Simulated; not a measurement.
# Pb2Ti2O6, r2SCAN +U: a self-consistent calculation at fixed positions

Program: an electronic-structure code (development build), plane waves with its own PAW datasets. The cell matches entry 1011028 of the Crystallography Open Database, at 1.001 times its volume per atom.

## Input

Lengths are in Å, energies in eV and positions fractional. Keys for the starting density, mixing and convergence are left out.

```yaml
crystal:
  lattice:
    - [4.00157146, 0.0, 0.0]
    - [0.0, 8.4253087, 0.0]
    - [0.0, 0.0, 3.87652235]
  atoms:
    - { symbol: Pb, position: [0.0, 0.0, 0.0] }
    - { symbol: Pb, position: [0.0, 0.5, 0.0] }
    - { symbol: Ti, position: [0.5, 0.25, 0.5] }
    - { symbol: Ti, position: [0.5, 0.75, 0.5] }
    - { symbol: O, position: [0.5, 0.25, 0.0] }
    - { symbol: O, position: [0.5, 0.75, 0.0] }
    - { symbol: O, position: [0.5, 0.0, 0.5] }
    - { symbol: O, position: [0.5, 0.5, 0.5] }
    - { symbol: O, position: [0.0, 0.25, 0.5] }
    - { symbol: O, position: [0.0, 0.75, 0.5] }
kpoints:
  mp_grid: { grid: [5, 2, 5], shift: [0.0, 0.0, 0.5] }
magnetization:
  spin_polarized: true
scf:
  occupations: { method: fermi_dirac, width: 0.1209 }
hamiltonian:
  pseudopotentials: { kind: paw }
  xc: r2scan
  hubbard:
    projectors: all-electron-ortho-atomic
    sites: [{ species: Ti, l: d, u: 4.84, j: 0.97 }]
basis:
  ecutwfc: 500
```

## Result

- Free energy: -32264.6639 eV per cell, -3226.4664 eV per atom (its zero depends on the PAW datasets)
- Energy extrapolated to zero smearing: -32264.6639 eV per cell
- Valence electrons: 88
- k-points at the start of the run: 18
- Spin: collinear, with every site's spin moment under 0.01 μB

Electrons near each atom are the smooth valence density's integral over a sphere (radii in Å: Pb 1.40, Ti 1.40, O 0.95). The spheres may overlap, only waves up to 11 Å⁻¹ are summed, and the values aren't ionic charges.

| Atom | Electrons |
|---|---|
| Pb 1 | 11.73 |
| Pb 2 | 11.73 |
| Ti 3 | 11.44 |
| Ti 4 | 11.44 |
| O 5 | 5.76 |
| O 6 | 5.76 |
| O 7 | 5.66 |
| O 8 | 5.66 |
| O 9 | 5.72 |
| O 10 | 5.72 |

Long-wave Fourier components of the smooth valence density, as the integral over the cell of the density times exp(-iG·r), in electrons:

| h k l | d, Å | Re | Im |
|---|---|---|---|
| 0 2 0 | 4.213 | -8.59 | 0.00 |
| 1 0 0 | 4.002 | -8.56 | 0.00 |
| 0 0 1 | 3.877 | -8.53 | 0.00 |
| 1 2 0 | 2.901 | 19.2 | 0.00 |
| 1 -2 0 | 2.901 | 19.2 | 0.00 |
| 0 2 1 | 2.853 | 18.8 | 0.00 |
| 0 2 -1 | 2.853 | 18.8 | 0.00 |
| 1 0 1 | 2.784 | 18.3 | 0.00 |
| 1 0 -1 | 2.784 | 18.3 | 0.00 |
| 1 2 1 | 2.323 | 21.7 | 0.00 |
| 1 2 -1 | 2.323 | 21.7 | 0.00 |
| 1 -2 1 | 2.323 | 21.7 | 0.00 |
| 1 -2 -1 | 2.323 | 21.7 | 0.00 |
| 0 4 0 | 2.106 | 39.2 | 0.00 |

This state isn't known to be the ground state.
